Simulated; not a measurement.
# AgCrS2Ir2Sn2, r2SCAN: a self-consistent calculation at fixed positions

Program: an electronic-structure code (development build), plane waves with its own PAW datasets. The cell is a stack of two films. It was generated, and needn't be a real material.

## Input

Lengths are in Å, energies in eV and positions fractional. Keys for the starting density, mixing and convergence are left out.

```yaml
crystal:
  lattice:
    - [3.272448, 0.00034, -0.001304]
    - [-0.84977, -3.045431, -0.001177]
    - [-0.00542, 0.006769, 13.6142]
  atoms:
    - { symbol: Ag, position: [0.189508, 0.16333, 0.108231] }
    - { symbol: Cr, position: [0.735699, 0.41259, 0.313797] }
    - { symbol: S, position: [0.099204, 0.090435, 0.25203] }
    - { symbol: S, position: [0.487364, 0.737962, 0.433598] }
    - { symbol: Ir, position: [0.80262, 0.706069, 0.695378] }
    - { symbol: Ir, position: [0.91934, 0.655379, 0.93546] }
    - { symbol: Sn, position: [0.301491, 0.220595, 0.587845] }
    - { symbol: Sn, position: [0.285856, 0.177039, 0.80782] }
kpoints:
  mp_grid: { grid: [6, 6, 2], shift: [0.5, 0.0, 0.5] }
magnetization:
  spin_polarized: false
scf:
  occupations: { method: fermi_dirac }
  lower_state_search: "off"
hamiltonian:
  pseudopotentials: { kind: paw }
  xc: r2scan
basis:
  ecutwfc: 500
```

## Result

- Free energy: -48768.3760 eV per cell, -6096.0470 eV per atom (its zero depends on the PAW datasets)
- Energy extrapolated to zero smearing: -48768.2763 eV per cell
- Valence electrons: 107
- k-points at the start of the run: 36
- Spin: not polarised

Electrons near each atom are the smooth valence density's integral over a sphere (radii in Å: Ag 1.40, Cr 1.40, S 1.32, Ir 1.40, Sn 1.40). The spheres may overlap, only waves up to 11 Å⁻¹ are summed, and the values aren't ionic charges.

| Atom | Electrons |
|---|---|
| Ag 1 | 18.38 |
| Cr 2 | 14.22 |
| S 3 | 6.44 |
| S 4 | 5.48 |
| Ir 5 | 16.55 |
| Ir 6 | 15.85 |
| Sn 7 | 12.61 |
| Sn 8 | 12.76 |

Long-wave Fourier components of the smooth valence density, as its integral over the cell times exp(-iG·r), in electrons:

| h k l | d, Å | Re | Im |
|---|---|---|---|
| 0 0 1 | 13.614 | 6.69 | 9.48 |
| 0 0 2 | 6.807 | -11.8 | -5.28 |
| 0 0 3 | 4.538 | 10.0 | 1.73 |
| 0 0 4 | 3.404 | -12.7 | -6.65 |
| 1 0 0 | 3.152 | 11.5 | -5.60 |
| 1 0 -1 | 3.071 | 15.0 | -7.92 |
| 1 0 1 | 3.070 | 15.3 | -7.46 |
| 0 1 0 | 3.045 | -2.70 | -11.8 |
| 0 1 -1 | 2.973 | 17.2 | -0.82 |
| 0 1 1 | 2.971 | -8.81 | 0.24 |
| 1 0 -2 | 2.861 | 17.9 | -7.24 |
| 1 0 2 | 2.859 | -15.1 | -10.4 |
| 0 1 -2 | 2.781 | 11.3 | 16.7 |
| 0 1 2 | 2.779 | -9.13 | -8.67 |

This state isn't known to be the ground state.
